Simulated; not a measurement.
# Ag5Ba2LaS6, r2SCAN: a self-consistent calculation at fixed positions

Program: an electronic-structure code (development build), plane waves with its own PAW datasets. The cell is strained, with displaced atoms. It was generated, and needn't be a real material.

## Input

Lengths are in Å, energies in eV and positions fractional. Keys for the starting density, mixing and convergence are left out.

```yaml
crystal:
  lattice:
    - [0.031932, 4.178651, -0.089365]
    - [6.886937, -2.036815, -0.154242]
    - [1.252858, 0.243212, -10.83711]
  atoms:
    - { symbol: Ag, position: [0.071329, 0.050619, 0.737004] }
    - { symbol: Ag, position: [0.005975, 0.97497, 0.238838] }
    - { symbol: Ag, position: [0.059593, 0.0247, 0.000785] }
    - { symbol: Ba, position: [0.221746, 0.497025, 0.305759] }
    - { symbol: Ba, position: [0.729523, 0.516027, 0.707085] }
    - { symbol: La, position: [0.530877, 0.005995, 0.502884] }
    - { symbol: S, position: [0.134279, 0.280178, 0.901874] }
    - { symbol: S, position: [0.866974, 0.682953, 0.092789] }
    - { symbol: S, position: [0.13597, 0.253193, 0.555793] }
    - { symbol: S, position: [0.848556, 0.766602, 0.446769] }
    - { symbol: Ag, position: [0.429503, 0.703859, 0.955001] }
    - { symbol: Ag, position: [0.702207, 0.341316, 0.035293] }
    - { symbol: S, position: [0.410304, 0.853459, 0.741083] }
    - { symbol: S, position: [0.595813, 0.163065, 0.248542] }
kpoints:
  mp_grid: { grid: [5, 3, 2], shift: [0.0, 0.0, 0.5] }
magnetization:
  spin_polarized: false
scf:
  occupations: { method: gaussian, width: 0.0804 }
  lower_state_search: "off"
hamiltonian:
  pseudopotentials: { kind: paw }
  xc: r2scan
basis:
  ecutwfc: 500
```

## Result

- Free energy: -61662.4500 eV per cell, -4404.4607 eV per atom (its zero depends on the PAW datasets)
- Energy extrapolated to zero smearing: -61662.4500 eV per cell
- Valence electrons: 162
- k-points at the start of the run: 15
- Spin: not polarised

Electrons near each atom are the smooth valence density's integral over a sphere (radii in Å: Ag 1.40, Ba 1.40, La 1.40, S 1.32). The spheres may overlap, only waves up to 11 Å⁻¹ are summed, and the values aren't ionic charges.

| Atom | Electrons |
|---|---|
| Ag 1 | 18.42 |
| Ag 2 | 18.22 |
| Ag 3 | 18.67 |
| Ba 4 | 7.36 |
| Ba 5 | 7.36 |
| La 6 | 8.35 |
| S 7 | 6.02 |
| S 8 | 5.47 |
| S 9 | 5.59 |
| S 10 | 5.52 |
| Ag 11 | 18.10 |
| Ag 12 | 18.16 |
| S 13 | 5.61 |
| S 14 | 5.51 |

Long-wave Fourier components of the smooth valence density, as the integral over the cell of the density times exp(-iG·r), in electrons:

| h k l | d, Å | Re | Im |
|---|---|---|---|
| 0 0 1 | 10.789 | 36.5 | 1.60 |
| 0 1 0 | 6.834 | 32.9 | -3.75 |
| 0 1 1 | 6.187 | -4.04 | 0.10 |
| 0 1 -1 | 5.433 | -3.44 | -1.28 |
| 0 0 2 | 5.395 | 10.8 | -3.39 |
| 0 1 2 | 4.564 | -26.6 | -3.12 |
| 1 0 0 | 4.004 | 22.2 | -3.04 |
| 1 -1 0 | 3.983 | 29.6 | -3.71 |
| 0 1 -2 | 3.967 | -4.54 | 4.04 |
| 1 0 1 | 3.859 | 12.4 | -3.77 |
| 1 -1 -1 | 3.737 | 11.8 | -6.04 |
| 1 -1 1 | 3.735 | -0.47 | 0.80 |
| 1 0 -1 | 3.656 | -8.68 | 7.44 |
| 0 0 3 | 3.596 | 32.3 | 1.36 |

This state isn't known to be the ground state.
